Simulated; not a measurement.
# LuLi5, PBE: a self-consistent calculation at fixed positions

Program: an electronic-structure code (development build), plane waves with its own PAW datasets. The cell is a known structure type with other elements put in, then strained and with its atoms displaced. It was generated, and needn't be a real material.

## Input

Lengths are in Å, energies in eV and positions fractional. Keys for the starting density, mixing and convergence are left out.

```yaml
crystal:
  lattice:
    - [-0.000639, 3.483556, 3.501073]
    - [3.48669, 0.003208, 3.497226]
    - [3.482966, 3.475986, 0.006931]
  atoms:
    - { symbol: Lu, position: [0.968302, 0.009992, 0.991514] }
    - { symbol: Li, position: [0.642988, 0.612532, 0.632642] }
    - { symbol: Li, position: [0.148247, 0.594999, 0.603408] }
    - { symbol: Li, position: [0.636322, 0.635674, 0.114224] }
    - { symbol: Li, position: [0.623937, 0.125894, 0.635587] }
    - { symbol: Li, position: [0.22731, 0.262283, 0.252192] }
kpoints:
  mp_grid: { grid: [5, 5, 5], shift: [0.5, 0.5, 0.0] }
magnetization:
  spin_polarized: false
scf:
  occupations: { method: fermi_dirac }
  lower_state_search: "off"
hamiltonian:
  pseudopotentials: { kind: paw }
  xc: pbe
basis:
  ecutwfc: 420
```

## Result

- Free energy: -15753.4208 eV per cell, -2625.5701 eV per atom (its zero depends on the PAW datasets)
- Energy extrapolated to zero smearing: -15753.3755 eV per cell
- Valence electrons: 40
- k-points at the start of the run: 63
- Spin: not polarised

Electrons near each atom are the smooth valence density's integral over a sphere (radii in Å: Lu 1.40, Li 1.40). The spheres may overlap, only waves up to 11 Å⁻¹ are summed, and the values aren't ionic charges.

| Atom | Electrons |
|---|---|
| Lu 1 | 22.94 |
| Li 2 | 3.05 |
| Li 3 | 3.00 |
| Li 4 | 3.03 |
| Li 5 | 3.03 |
| Li 6 | 2.89 |

Long-wave Fourier components of the smooth valence density, as its integral over the cell times exp(-iG·r), in electrons:

| h k l | d, Å | Re | Im |
|---|---|---|---|
| 1 0 0 | 4.030 | 16.6 | 4.88 |
| 1 1 1 | 4.029 | 16.4 | 2.68 |
| 0 1 0 | 4.024 | 16.1 | -0.71 |
| 0 0 1 | 4.019 | 16.7 | 2.00 |
| 1 1 0 | 3.496 | 15.8 | 2.41 |
| 0 1 1 | 3.485 | 17.3 | 0.11 |
| 1 0 1 | 3.478 | 15.4 | 4.39 |
| 2 1 1 | 2.469 | 15.6 | 5.97 |
| 1 2 1 | 2.469 | 16.5 | 2.34 |
| 1 0 -1 | 2.467 | 16.6 | 3.11 |
| 1 -1 0 | 2.463 | 16.2 | 4.43 |
| 0 1 -1 | 2.462 | 16.6 | -1.44 |
| 1 1 2 | 2.460 | 16.2 | 4.16 |
| 2 2 1 | 2.108 | 15.2 | 0.89 |

This state isn't known to be the ground state.
